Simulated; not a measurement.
# Li4P2Cu2, r2SCAN: a self-consistent calculation at fixed positions

Program: an electronic-structure code (development build), plane waves with its own PAW datasets. The cell matches entry 1528022 of the Crystallography Open Database, at 1.012 times its volume per atom.

## Input

Lengths are in Å, energies in eV and positions fractional. Keys for the starting density, mixing and convergence are left out.

```yaml
crystal:
  lattice:
    - [4.06122523, 0.0, 0.0]
    - [-2.03061262, 3.51712145, 0.0]
    - [0.0, 0.0, 7.75498238]
  atoms:
    - { symbol: Li, position: [0.3333, 0.6667, 0.58] }
    - { symbol: Li, position: [0.6667, 0.3333, 0.42] }
    - { symbol: Li, position: [0.3333, 0.6667, 0.88] }
    - { symbol: Li, position: [0.6667, 0.3333, 0.12] }
    - { symbol: P, position: [0.3333, 0.6667, 0.24] }
    - { symbol: P, position: [0.6667, 0.3333, 0.76] }
    - { symbol: Cu, position: [0.0, 0.0, 0.229] }
    - { symbol: Cu, position: [0.0, 0.0, 0.771] }
kpoints:
  mp_grid: { grid: [5, 5, 3], shift: [0.0, 0.0, 0.5] }
magnetization:
  spin_polarized: false
scf:
  occupations: { method: fermi_dirac, width: 0.0114 }
  lower_state_search: "off"
hamiltonian:
  pseudopotentials: { kind: paw }
  xc: r2scan
basis:
  ecutwfc: 500
```

## Result

- Free energy: -15605.9442 eV per cell, -1950.7430 eV per atom (its zero depends on the PAW datasets)
- Energy extrapolated to zero smearing: -15605.9442 eV per cell
- Valence electrons: 60
- k-points at the start of the run: 24
- Spin: not polarised

Electrons near each atom are the smooth valence density's integral over a sphere (radii in Å: Li 1.40, P 1.39, Cu 1.40). The spheres may overlap, only waves up to 11 Å⁻¹ are summed, and the values aren't ionic charges.

| Atom | Electrons |
|---|---|
| Li 1 | 2.75 |
| Li 2 | 2.75 |
| Li 3 | 3.06 |
| Li 4 | 3.06 |
| P 5 | 4.72 |
| P 6 | 4.72 |
| Cu 7 | 18.79 |
| Cu 8 | 18.79 |

Long-wave Fourier components of the smooth valence density, as the integral over the cell of the density times exp(-iG·r), in electrons:

| h k l | d, Å | Re | Im |
|---|---|---|---|
| 0 0 1 | 7.755 | 4.56 | 0.00 |
| 0 0 2 | 3.877 | -34.1 | 0.00 |
| 1 -1 0 | 3.517 | 24.6 | 0.00 |
| 0 1 0 | 3.517 | 24.6 | 0.00 |
| 1 0 0 | 3.517 | 24.6 | 0.00 |
| 1 -1 1 | 3.203 | 3.81 | 0.00 |
| 1 -1 -1 | 3.203 | 4.36 | 0.00 |
| 0 1 1 | 3.203 | 3.81 | 0.00 |
| 0 1 -1 | 3.203 | 4.36 | 0.00 |
| 1 0 1 | 3.203 | 4.36 | 0.00 |
| 1 0 -1 | 3.203 | 3.81 | 0.00 |
| 1 -1 2 | 2.605 | -26.3 | 0.00 |
| 1 -1 -2 | 2.605 | -25.8 | 0.00 |
| 1 0 2 | 2.605 | -25.8 | 0.00 |

This state isn't known to be the ground state.
